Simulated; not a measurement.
# LaPb3, a composed functional: a self-consistent calculation at fixed positions

Program: an electronic-structure code (development build), plane waves with its own PAW datasets. The cell is strained, with displaced atoms. It was generated, and needn't be a real material.

## Input

Lengths are in Å, energies in eV and positions fractional. Keys for the starting density, mixing and convergence are left out.

```yaml
crystal:
  lattice:
    - [4.87813, -0.026484, -0.009177]
    - [-0.026484, 4.90886, 0.011443]
    - [-0.009177, 0.011443, 4.927078]
  atoms:
    - { symbol: La, position: [0.972378, 0.981627, 0.036145] }
    - { symbol: Pb, position: [0.004343, 0.437679, 0.532704] }
    - { symbol: Pb, position: [0.474777, 0.99891, 0.506005] }
    - { symbol: Pb, position: [0.502413, 0.498624, 0.005638] }
kpoints:
  mp_grid: { grid: [4, 4, 4], shift: [0.5, 0.5, 0.0] }
magnetization:
  spin_polarized: false
scf:
  occupations: { method: fermi_dirac }
  lower_state_search: "off"
hamiltonian:
  pseudopotentials: { kind: paw }
  xc: { exchange: r2scan, correlation: pbesol }
basis:
  ecutwfc: 500
```

## Result

- Free energy: -42083.1812 eV per cell, -10520.7953 eV per atom (its zero depends on the PAW datasets)
- Energy extrapolated to zero smearing: -42083.1463 eV per cell
- Valence electrons: 53
- k-points at the start of the run: 32
- Spin: not polarised

Electrons near each atom are the smooth valence density's integral over a sphere (radii in Å: La 1.40, Pb 1.40). The spheres may overlap, only waves up to 11 Å⁻¹ are summed, and the values aren't ionic charges.

| Atom | Electrons |
|---|---|
| La 1 | 8.22 |
| Pb 2 | 12.09 |
| Pb 3 | 12.09 |
| Pb 4 | 12.07 |

Long-wave Fourier components of the smooth valence density, as its integral over the cell times exp(-iG·r), in electrons:

| h k l | d, Å | Re | Im |
|---|---|---|---|
| 0 0 1 | 4.927 | -3.59 | 0.61 |
| 0 1 0 | 4.909 | -2.87 | -3.32 |
| 1 0 0 | 4.878 | -3.62 | -0.59 |
| 0 1 1 | 3.486 | -3.90 | 1.53 |
| 1 -1 0 | 3.479 | -2.92 | 2.31 |
| 1 0 -1 | 3.473 | -4.15 | 1.90 |
| 0 1 -1 | 3.469 | -5.48 | 5.70 |
| 1 0 1 | 3.460 | -3.56 | 3.19 |
| 1 1 0 | 3.441 | -3.28 | -3.15 |
| 1 -1 -1 | 2.850 | 24.4 | 0.93 |
| 1 -1 1 | 2.834 | 23.2 | -4.33 |
| 1 1 1 | 2.822 | 24.4 | 1.92 |
| 1 1 -1 | 2.821 | 22.8 | 7.13 |
| 0 0 2 | 2.463 | 19.5 | -4.33 |

This state isn't known to be the ground state.
